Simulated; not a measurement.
# Tm2SO2, revPBE with spin-orbit coupling: a self-consistent calculation at fixed positions

Program: an electronic-structure code (development build), plane waves with its own PAW datasets. The cell matches entry 8104155 of the Crystallography Open Database, at 1.000 times its volume per atom.

## Input

Lengths are in Å, energies in eV and positions fractional. Keys for the starting density, mixing and convergence are left out.

```yaml
crystal:
  lattice:
    - [3.74332773, 0.0, 0.0]
    - [-1.87166386, 3.24181382, 0.0]
    - [0.0, 0.0, 6.52357113]
  atoms:
    - { symbol: Tm, position: [0.3333, 0.6667, 0.2818], spin: 2, spin_axis: [0.0, 0.0, 1.0] }
    - { symbol: Tm, position: [0.6667, 0.3333, 0.7182], spin: 2, spin_axis: [0.0, 0.0, 1.0] }
    - { symbol: S, position: [0.0, 0.0, 0.0] }
    - { symbol: O, position: [0.3333, 0.6667, 0.629] }
    - { symbol: O, position: [0.6667, 0.3333, 0.371] }
kpoints:
  mp_grid: { grid: [6, 6, 3], shift: [0.0, 0.0, 0.5] }
magnetization:
  noncollinear: true
  spin_orbit: true
scf:
  occupations: { method: fermi_dirac }
hamiltonian:
  pseudopotentials: { kind: paw_fr }
  xc: revpbe
basis:
  ecutwfc: 420
```

## Result

- Free energy: -27921.4486 eV per cell, -5584.2897 eV per atom (its zero depends on the PAW datasets)
- Energy extrapolated to zero smearing: -27921.2877 eV per cell
- Valence electrons: 64
- k-points at the start of the run: 108 (the crystal's symmetry wasn't imposed)
- Spin: spinor wavefunctions
- Total spin moment of the cell: about (-0.3, 0.2, 3.1) μB

Electrons near each atom are the smooth valence density's integral over a sphere (radii in Å: Tm 1.40, S 1.32, O 0.95). The spheres may overlap, only waves up to 11 Å⁻¹ are summed, and the values aren't ionic charges. The spin moments are the program's own, under a smooth weight round each atom that overlaps its neighbours', so an atom can show some of a neighbour's spin and they needn't add up to the total.

| Atom | Electrons | Spin moment (x, y, z), μB |
|---|---|---|
| Tm 1 | 20.96 | 0.02, 0.30, 1.38 |
| Tm 2 | 20.96 | -0.25, -0.16, 1.38 |
| S 3 | 5.43 | -0.01, 0.00, 0.07 |
| O 4 | 5.74 | -0.01, 0.00, 0.11 |
| O 5 | 5.74 | -0.01, 0.01, 0.11 |

Long-wave Fourier components of the smooth valence density, as its integral over the cell times exp(-iG·r), in electrons:

| h k l | d, Å | Re | Im |
|---|---|---|---|
| 0 0 1 | 6.524 | -10.9 | 0.00 |
| 0 0 2 | 3.262 | -27.6 | 0.00 |
| 1 0 0 | 3.242 | -18.1 | 0.00 |
| 1 -1 0 | 3.242 | -18.1 | 0.00 |
| 0 1 0 | 3.242 | -18.1 | 0.00 |
| 1 0 1 | 2.903 | -11.7 | 0.00 |
| 1 0 -1 | 2.903 | 29.2 | 0.00 |
| 1 -1 1 | 2.903 | 29.2 | 0.00 |
| 1 -1 -1 | 2.903 | -11.7 | 0.00 |
| 0 1 1 | 2.903 | 29.2 | 0.00 |
| 0 1 -1 | 2.903 | -11.7 | 0.00 |
| 1 0 2 | 2.299 | 16.1 | 0.00 |
| 1 0 -2 | 2.299 | 11.1 | 0.00 |
| 1 -1 2 | 2.299 | 11.1 | 0.00 |

This state isn't known to be the ground state. An open f shell has many self-consistent states, and a run often ends in a higher one.
